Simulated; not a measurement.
# Sr2BiN2, LDA: a self-consistent calculation at fixed positions

Program: an electronic-structure code (development build), plane waves with its own PAW datasets. The cell is a known structure type with other elements put in, at an estimated volume. It was generated, and needn't be a real material.

## Input

Lengths are in Å, energies in eV and positions fractional. Keys for the starting density, mixing and convergence are left out.

```yaml
crystal:
  lattice:
    - [0.0, 4.118547, 0.0]
    - [4.118547, 0.0, 0.0]
    - [2.059274, 2.059274, -6.906426]
  atoms:
    - { symbol: Sr, position: [0.3409, 0.3409, 0.3182] }
    - { symbol: Sr, position: [0.6591, 0.6591, 0.6818] }
    - { symbol: Bi, position: [0.0, 0.0, 0.0] }
    - { symbol: "N", position: [0.1449, 0.1449, 0.7102] }
    - { symbol: "N", position: [0.8551, 0.8551, 0.2898] }
kpoints:
  mp_grid: { grid: [5, 5, 3], shift: [0.0, 0.0, 0.0] }
magnetization:
  spin_polarized: false
scf:
  occupations: { method: fermi_dirac }
  lower_state_search: "off"
hamiltonian:
  pseudopotentials: { kind: paw }
  xc: lda
basis:
  ecutwfc: 420
```

## Result

- Free energy: -19722.6194 eV per cell, -3944.5239 eV per atom (its zero depends on the PAW datasets)
- Energy extrapolated to zero smearing: -19722.5699 eV per cell
- Valence electrons: 45
- k-points at the start of the run: 24
- Spin: not polarised

Electrons near each atom are the smooth valence density's integral over a sphere (radii in Å: Sr 1.40, Bi 1.40, N 1.02). The spheres may overlap, only waves up to 11 Å⁻¹ are summed, and the values aren't ionic charges.

| Atom | Electrons |
|---|---|
| Sr 1 | 8.02 |
| Sr 2 | 8.02 |
| Bi 3 | 13.19 |
| N 4 | 4.71 |
| N 5 | 4.71 |

Long-wave Fourier components of the smooth valence density, as its integral over the cell times exp(-iG·r), in electrons:

| h k l | d, Å | Re | Im |
|---|---|---|---|
| 0 0 1 | 6.906 | 3.75 | 0.00 |
| 0 1 0 | 3.947 | 8.49 | 0.00 |
| 1 0 0 | 3.947 | 8.49 | 0.00 |
| 0 1 1 | 3.947 | 8.49 | 0.00 |
| 1 0 1 | 3.947 | 8.49 | 0.00 |
| 0 0 2 | 3.453 | -4.77 | 0.00 |
| 0 1 2 | 3.070 | 10.9 | 0.00 |
| 0 1 -1 | 3.070 | 10.9 | 0.00 |
| 1 0 2 | 3.070 | 10.9 | 0.00 |
| 1 0 -1 | 3.070 | 10.9 | 0.00 |
| 1 1 1 | 2.912 | 23.2 | 0.00 |
| 1 -1 0 | 2.912 | 23.2 | 0.00 |
| 1 1 0 | 2.683 | 1.94 | 0.00 |
| 1 1 2 | 2.683 | 1.94 | 0.00 |

This state isn't known to be the ground state.
